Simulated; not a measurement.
# YTe, a composed functional +U: a self-consistent calculation at fixed positions

Program: an electronic-structure code (development build), plane waves with its own PAW datasets. The cell matches entry 9008769 of the Crystallography Open Database, at 1.047 times its volume per atom.

## Input

Lengths are in Å, energies in eV and positions fractional. Keys for the starting density, mixing and convergence are left out.

```yaml
crystal:
  lattice:
    - [0.0, 3.094188, 3.094188]
    - [3.094188, 0.0, 3.094188]
    - [3.094188, 3.094188, 0.0]
  atoms:
    - { symbol: "Y", position: [0.0, 0.0, 0.0] }
    - { symbol: Te, position: [0.5, 0.5, 0.5] }
kpoints:
  mp_grid: { grid: [5, 5, 5], shift: [0.0, 0.0, 0.0] }
magnetization:
  spin_polarized: false
scf:
  occupations: { method: gaussian, width: 0.0833 }
  lower_state_search: "off"
hamiltonian:
  pseudopotentials: { kind: paw }
  xc: { exchange: { slater: 0.18, rpbe: 0.82 }, correlation: pbe }
  hubbard:
    projectors: all-electron-ortho-atomic
    sites: [{ species: "Y", l: d, u_eff: 2.3 }]
basis:
  ecutwfc: 420
```

## Result

- Free energy: -10777.4454 eV per cell, -5388.7227 eV per atom (its zero depends on the PAW datasets)
- Energy extrapolated to zero smearing: -10777.4420 eV per cell
- Valence electrons: 27
- k-points at the start of the run: 10
- Spin: not polarised

Electrons near each atom are the smooth valence density's integral over a sphere (radii in Å: Y 1.40, Te 1.40). The spheres may overlap, only waves up to 11 Å⁻¹ are summed, and the values aren't ionic charges.

| Atom | Electrons |
|---|---|
| Y 1 | 8.80 |
| Te 2 | 14.29 |

Eigenvalues of the Hubbard occupation matrices (for one spin):

- Y 1 4d: 0.22 0.22 0.22 0.22 0.22

Long-wave Fourier components of the smooth valence density, as its integral over the cell times exp(-iG·r), in electrons:

| h k l | d, Å | Re | Im |
|---|---|---|---|
| 0 0 1 | 3.573 | -4.61 | 0.00 |
| 0 1 0 | 3.573 | -4.61 | 0.00 |
| 1 0 0 | 3.573 | -4.61 | 0.00 |
| 1 1 1 | 3.573 | -4.61 | 0.00 |
| 0 1 1 | 3.094 | 15.0 | 0.00 |
| 1 0 1 | 3.094 | 15.0 | 0.00 |
| 1 1 0 | 3.094 | 15.0 | 0.00 |
| 0 1 -1 | 2.188 | 10.1 | 0.00 |
| 1 0 -1 | 2.188 | 10.1 | 0.00 |
| 1 1 2 | 2.188 | 10.1 | 0.00 |
| 1 2 1 | 2.188 | 10.1 | 0.00 |
| 1 -1 0 | 2.188 | 10.1 | 0.00 |
| 2 1 1 | 2.188 | 10.1 | 0.00 |
| 0 1 2 | 1.866 | -2.91 | 0.00 |

This state isn't known to be the ground state.
